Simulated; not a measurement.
# Ba2Ag2Bi2, PBE: a self-consistent calculation at fixed positions

Program: an electronic-structure code (development build), plane waves with its own PAW datasets. The cell matches entry 2200912 of the Crystallography Open Database, at 1.017 times its volume per atom.

## Input

Lengths are in Å, energies in eV and positions fractional. Keys for the starting density, mixing and convergence are left out.

```yaml
crystal:
  lattice:
    - [4.970154, 0.0, 0.0]
    - [-2.485077, 4.304282, 0.0]
    - [0.0, 0.0, 9.176528]
  atoms:
    - { symbol: Ba, position: [0.0, 0.0, 0.0] }
    - { symbol: Ba, position: [0.0, 0.0, 0.5] }
    - { symbol: Ag, position: [0.3333, 0.6667, 0.25] }
    - { symbol: Ag, position: [0.6666, 0.3333, 0.75] }
    - { symbol: Bi, position: [0.3333, 0.6667, 0.75] }
    - { symbol: Bi, position: [0.6666, 0.3333, 0.25] }
kpoints:
  mp_grid: { grid: [4, 4, 2], shift: [0.0, 0.0, 0.5] }
magnetization:
  spin_polarized: false
scf:
  occupations: { method: fermi_dirac }
  lower_state_search: "off"
hamiltonian:
  pseudopotentials: { kind: paw }
  xc: pbe
basis:
  ecutwfc: 420
```

## Result

- Free energy: -51877.2263 eV per cell, -8646.2044 eV per atom (its zero depends on the PAW datasets)
- Energy extrapolated to zero smearing: -51877.2049 eV per cell
- Valence electrons: 88
- k-points at the start of the run: 7
- Spin: not polarised

Electrons near each atom are the smooth valence density's integral over a sphere (radii in Å: Ba 1.40, Ag 1.40, Bi 1.40). The spheres may overlap, only waves up to 11 Å⁻¹ are summed, and the values aren't ionic charges.

| Atom | Electrons |
|---|---|
| Ba 1 | 7.35 |
| Ba 2 | 7.35 |
| Ag 3 | 18.05 |
| Ag 4 | 18.05 |
| Bi 5 | 12.97 |
| Bi 6 | 12.97 |

Long-wave Fourier components of the smooth valence density, as its integral over the cell times exp(-iG·r), in electrons:

| h k l | d, Å | Re | Im |
|---|---|---|---|
| 0 0 2 | 4.588 | -41.9 | 0.00 |
| 0 1 0 | 4.304 | -15.0 | 0.00 |
| 1 0 0 | 4.304 | -15.1 | -0.01 |
| 1 -1 0 | 4.304 | -15.1 | -0.01 |
| 0 1 1 | 3.897 | 8.07 | 0.00 |
| 0 1 -1 | 3.897 | -8.07 | 0.00 |
| 1 0 1 | 3.897 | -8.07 | 0.00 |
| 1 0 -1 | 3.897 | 8.07 | 0.00 |
| 1 -1 1 | 3.897 | 8.07 | 0.00 |
| 1 -1 -1 | 3.897 | -8.07 | 0.00 |
| 0 1 2 | 3.139 | 28.7 | 0.00 |
| 0 1 -2 | 3.139 | 28.7 | 0.00 |
| 1 0 2 | 3.139 | 28.7 | 0.01 |
| 1 0 -2 | 3.139 | 28.7 | 0.01 |

This state isn't known to be the ground state.
